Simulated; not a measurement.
# S2YbNa, PBE: a self-consistent calculation at fixed positions

Program: an electronic-structure code (development build), plane waves with its own PAW datasets. The cell is strained, with displaced atoms. It was generated, and needn't be a real material.

## Input

Lengths are in Å, energies in eV and positions fractional. Keys for the starting density, mixing and convergence are left out.

```yaml
crystal:
  lattice:
    - [3.898386, 0.038438, -0.130054]
    - [-1.915905, 3.410635, 0.028277]
    - [-2.159843, 1.051713, 6.575512]
  atoms:
    - { symbol: S, position: [0.248835, 0.726048, 0.770841] }
    - { symbol: S, position: [0.743887, 0.221673, 0.234994] }
    - { symbol: Yb, position: [0.055589, 0.99758, 0.983317] }
    - { symbol: Na, position: [0.515594, 0.568347, 0.508368] }
kpoints:
  mp_grid: { grid: [5, 5, 3], shift: [0.5, 0.0, 0.5] }
magnetization:
  spin_polarized: false
scf:
  occupations: { method: fermi_dirac }
  lower_state_search: "off"
hamiltonian:
  pseudopotentials: { kind: paw }
  xc: pbe
basis:
  ecutwfc: 420
```

## Result

- Free energy: -17091.5281 eV per cell, -4272.8820 eV per atom (its zero depends on the PAW datasets)
- Energy extrapolated to zero smearing: -17091.4233 eV per cell
- Valence electrons: 45
- k-points at the start of the run: 38
- Spin: not polarised

Electrons near each atom are the smooth valence density's integral over a sphere (radii in Å: S 1.32, Yb 1.40, Na 1.40). The spheres may overlap, only waves up to 11 Å⁻¹ are summed, and the values aren't ionic charges.

| Atom | Electrons |
|---|---|
| S 1 | 5.45 |
| S 2 | 5.34 |
| Yb 3 | 22.07 |
| Na 4 | 8.34 |

Long-wave Fourier components of the smooth valence density, as its integral over the cell times exp(-iG·r), in electrons:

| h k l | d, Å | Re | Im |
|---|---|---|---|
| 0 0 1 | 6.511 | 14.5 | 2.65 |
| 0 1 0 | 3.389 | 11.2 | 3.22 |
| 1 -1 -1 | 3.336 | 8.32 | -10.4 |
| 1 0 0 | 3.322 | 9.25 | -5.29 |
| 1 0 -1 | 3.292 | 16.2 | -8.17 |
| 0 0 2 | 3.255 | 17.7 | 3.09 |
| 0 1 1 | 3.214 | 17.1 | -2.03 |
| 1 -1 0 | 3.130 | 16.4 | -2.97 |
| 0 1 -1 | 2.834 | 26.5 | -2.93 |
| 1 -1 -2 | 2.830 | 23.8 | -6.30 |
| 1 0 1 | 2.710 | 25.5 | -4.61 |
| 1 0 -2 | 2.662 | 5.63 | -8.17 |
| 0 1 2 | 2.551 | 8.07 | 6.30 |
| 1 -1 1 | 2.489 | 7.63 | -5.36 |

This state isn't known to be the ground state.
